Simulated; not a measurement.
# PdH3, HSE06: a self-consistent calculation at fixed positions

Program: an electronic-structure code (development build), plane waves with its own PAW datasets. The system is an isolated atom, molecule or cluster in a periodic box.

## Input

Lengths are in Å, energies in eV and positions fractional. Keys for the starting density, mixing and convergence are left out.

```yaml
crystal:
  lattice:
    - [11.493422, 0.0, 0.0]
    - [0.0, 11.493422, 0.0]
    - [0.0, 0.0, 11.493422]
  atoms:
    - { symbol: Pd, position: [0.5, 0.5, 0.5], spin: 1 }
    - { symbol: H, position: [0.647058174, 0.5, 0.5] }
    - { symbol: H, position: [0.426470913, 0.627356115, 0.5] }
    - { symbol: H, position: [0.426470913, 0.372643885, 0.5] }
kpoints:
  mp_grid: { grid: [1, 1, 1], shift: [0, 0, 0] }
magnetization:
  spin_polarized: true
scf:
  occupations: { method: fermi_dirac }
hamiltonian:
  pseudopotentials: { kind: paw }
  xc: hse06
total_charge: -1
basis:
  ecutwfc: 420
```

## Result

- Free energy: -7021.8989 eV per cell, -1755.4747 eV per atom (its zero depends on the PAW datasets)
- Energy extrapolated to zero smearing: -7021.8989 eV per cell
- Valence electrons: 22
- k-points at the start of the run: 1
- Spin: collinear
- Total spin moment of the cell: about 2.0 μB

Electrons near each atom are the smooth valence density's integral over a sphere (radii in Å: Pd 1.40, H 0.66). The spheres may overlap, only waves up to 11 Å⁻¹ are summed, and the values aren't ionic charges. The spin moments are the program's own, from other spheres that don't overlap.

| Atom | Electrons | Spin moment, μB |
|---|---|---|
| Pd 1 | 17.31 | 0.50 |
| H 2 | 0.63 | 0.13 |
| H 3 | 0.63 | 0.13 |
| H 4 | 0.63 | 0.13 |

Long-wave Fourier components of the smooth valence density, as its integral over the cell times exp(-iG·r), in electrons:

| h k l | d, Å | Re | Im |
|---|---|---|---|
| 0 0 1 | 11.493 | -21.1 | 0.00 |
| 0 1 0 | 11.493 | -20.4 | 0.00 |
| 1 0 0 | 11.493 | -20.4 | -0.12 |
| 0 1 1 | 8.127 | 19.6 | 0.00 |
| 0 1 -1 | 8.127 | 19.6 | 0.00 |
| 1 0 1 | 8.127 | 19.6 | 0.11 |
| 1 0 -1 | 8.127 | 19.6 | 0.11 |
| 1 1 0 | 8.127 | 19.0 | -0.21 |
| 1 -1 0 | 8.127 | 19.0 | -0.21 |
| 1 1 1 | 6.636 | -18.3 | 0.20 |
| 1 1 -1 | 6.636 | -18.3 | 0.20 |
| 1 -1 1 | 6.636 | -18.3 | 0.20 |
| 1 -1 -1 | 6.636 | -18.3 | 0.20 |
| 0 0 2 | 5.747 | 18.9 | 0.00 |

This state isn't known to be the ground state.
